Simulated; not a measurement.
# SiGe3W2, PBE: a self-consistent calculation at fixed positions

Program: an electronic-structure code (development build), plane waves with its own PAW datasets. The cell is a crystal's, with a point defect. It was generated, and needn't be a real material.

## Input

Lengths are in Å, energies in eV and positions fractional. Keys for the starting density, mixing and convergence are left out.

```yaml
crystal:
  lattice:
    - [-1.618071, 1.703514, 3.98675]
    - [3.248568, -0.001198, 0.005592]
    - [1.615674, 5.017028, -3.949351]
  atoms:
    - { symbol: Si, position: [0.983656, 0.308001, 0.339518] }
    - { symbol: Ge, position: [0.524758, 0.349754, 0.833373] }
    - { symbol: Ge, position: [0.440235, 0.686903, 0.141203] }
    - { symbol: Ge, position: [0.968628, 0.654909, 0.667652] }
    - { symbol: W, position: [0.988438, 0.982062, 0.020592] }
    - { symbol: W, position: [0.488919, 0.016816, 0.502865] }
kpoints:
  mp_grid: { grid: [4, 6, 3], shift: [0.5, 0.5, 0.5] }
magnetization:
  spin_polarized: false
scf:
  occupations: { method: fermi_dirac }
  lower_state_search: "off"
hamiltonian:
  pseudopotentials: { kind: paw }
  xc: pbe
basis:
  ecutwfc: 420
```

## Result

- Free energy: -34289.6531 eV per cell, -5714.9422 eV per atom (its zero depends on the PAW datasets)
- Energy extrapolated to zero smearing: -34289.6356 eV per cell
- Valence electrons: 74
- k-points at the start of the run: 36
- Spin: not polarised

Electrons near each atom are the smooth valence density's integral over a sphere (radii in Å: Si 1.40, Ge 1.40, W 1.40). The spheres may overlap, only waves up to 11 Å⁻¹ are summed, and the values aren't ionic charges.

| Atom | Electrons |
|---|---|
| Si 1 | 3.72 |
| Ge 2 | 13.48 |
| Ge 3 | 13.48 |
| Ge 4 | 13.37 |
| W 5 | 12.80 |
| W 6 | 12.68 |

Long-wave Fourier components of the smooth valence density, as its integral over the cell times exp(-iG·r), in electrons:

| h k l | d, Å | Re | Im |
|---|---|---|---|
| 0 0 1 | 6.166 | 6.33 | 8.22 |
| 1 0 0 | 4.188 | -8.51 | 0.07 |
| 1 0 -1 | 3.980 | 6.80 | -6.45 |
| 1 0 1 | 3.108 | -6.43 | 3.45 |
| 0 0 2 | 3.083 | 2.56 | -10.8 |
| 0 1 0 | 3.011 | -0.53 | 8.13 |
| 1 -1 -1 | 3.004 | -4.48 | 6.99 |
| 0 1 1 | 2.880 | 3.65 | -7.24 |
| 1 -1 0 | 2.878 | 0.49 | -8.36 |
| 1 0 -2 | 2.865 | 4.13 | 7.11 |
| 0 1 -1 | 2.560 | -7.94 | 6.23 |
| 1 -1 -2 | 2.552 | -8.06 | 0.08 |
| 1 -1 1 | 2.336 | 33.4 | 5.47 |
| 0 1 2 | 2.335 | 35.0 | -0.23 |

This state isn't known to be the ground state.
